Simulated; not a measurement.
# IrO6Cs2Nd, a composed functional: a self-consistent calculation at fixed positions

Program: an electronic-structure code (development build), plane waves with its own PAW datasets. The cell is a crystal's, with a point defect. It was generated, and needn't be a real material.

## Input

Lengths are in Å, energies in eV and positions fractional. Keys for the starting density, mixing and convergence are left out.

```yaml
crystal:
  lattice:
    - [6.248207, -0.040264, -0.018269]
    - [3.043623, 5.234965, 0.012299]
    - [3.052088, 1.7348, 5.257944]
  atoms:
    - { symbol: Ir, position: [0.488337, 0.511633, 0.506477] }
    - { symbol: O, position: [0.719768, 0.738291, 0.279007] }
    - { symbol: O, position: [0.282649, 0.709125, 0.742519] }
    - { symbol: O, position: [0.708039, 0.266213, 0.731709] }
    - { symbol: O, position: [0.260737, 0.27855, 0.739031] }
    - { symbol: O, position: [0.281488, 0.744148, 0.254583] }
    - { symbol: O, position: [0.726193, 0.271983, 0.280451] }
    - { symbol: Cs, position: [0.256023, 0.241622, 0.25229] }
    - { symbol: Cs, position: [0.761469, 0.751269, 0.743362] }
    - { symbol: Nd, position: [0.002954, 0.010444, 0.996339] }
kpoints:
  mp_grid: { grid: [4, 4, 4], shift: [0.0, 0.5, 0.0] }
magnetization:
  spin_polarized: false
scf:
  occupations: { method: fermi_dirac }
  lower_state_search: standard
hamiltonian:
  pseudopotentials: { kind: paw }
  xc: { exchange: r2scan, correlation: pbe }
basis:
  ecutwfc: 500
```

## Result

- Free energy: -34071.7102 eV per cell, -3407.1710 eV per atom (its zero depends on the PAW datasets)
- Energy extrapolated to zero smearing: -34071.4782 eV per cell
- Valence electrons: 85
- k-points at the start of the run: 32
- Spin: not polarised

Electrons near each atom are the smooth valence density's integral over a sphere (radii in Å: Ir 1.40, O 0.95, Cs 1.40, Nd 1.40). The spheres may overlap, only waves up to 11 Å⁻¹ are summed, and the values aren't ionic charges.

| Atom | Electrons |
|---|---|
| Ir 1 | 16.16 |
| O 2 | 5.59 |
| O 3 | 5.65 |
| O 4 | 5.61 |
| O 5 | 5.62 |
| O 6 | 5.60 |
| O 7 | 5.59 |
| Cs 8 | 6.73 |
| Cs 9 | 6.73 |
| Nd 10 | 11.34 |

Long-wave Fourier components of the smooth valence density, as its integral over the cell times exp(-iG·r), in electrons:

| h k l | d, Å | Re | Im |
|---|---|---|---|
| 0 0 1 | 5.260 | -7.24 | 0.89 |
| 1 0 0 | 5.147 | -9.06 | -1.29 |
| 1 1 1 | 5.029 | -9.11 | -0.10 |
| 0 1 0 | 4.979 | -7.32 | 0.27 |
| 1 0 1 | 4.443 | 22.5 | -0.91 |
| 1 1 0 | 4.426 | 22.2 | -0.20 |
| 0 1 1 | 4.383 | 22.4 | -3.12 |
| 1 0 -1 | 3.208 | 15.1 | -1.16 |
| 1 1 2 | 3.157 | 14.9 | -1.86 |
| 0 1 -1 | 3.148 | 14.3 | 0.99 |
| 2 1 1 | 3.123 | 15.1 | -2.08 |
| 1 -1 0 | 3.084 | 14.5 | 2.48 |
| 1 2 1 | 3.027 | 13.8 | -1.10 |
| 1 1 -1 | 2.723 | 0.29 | -0.89 |

This state isn't known to be the ground state.
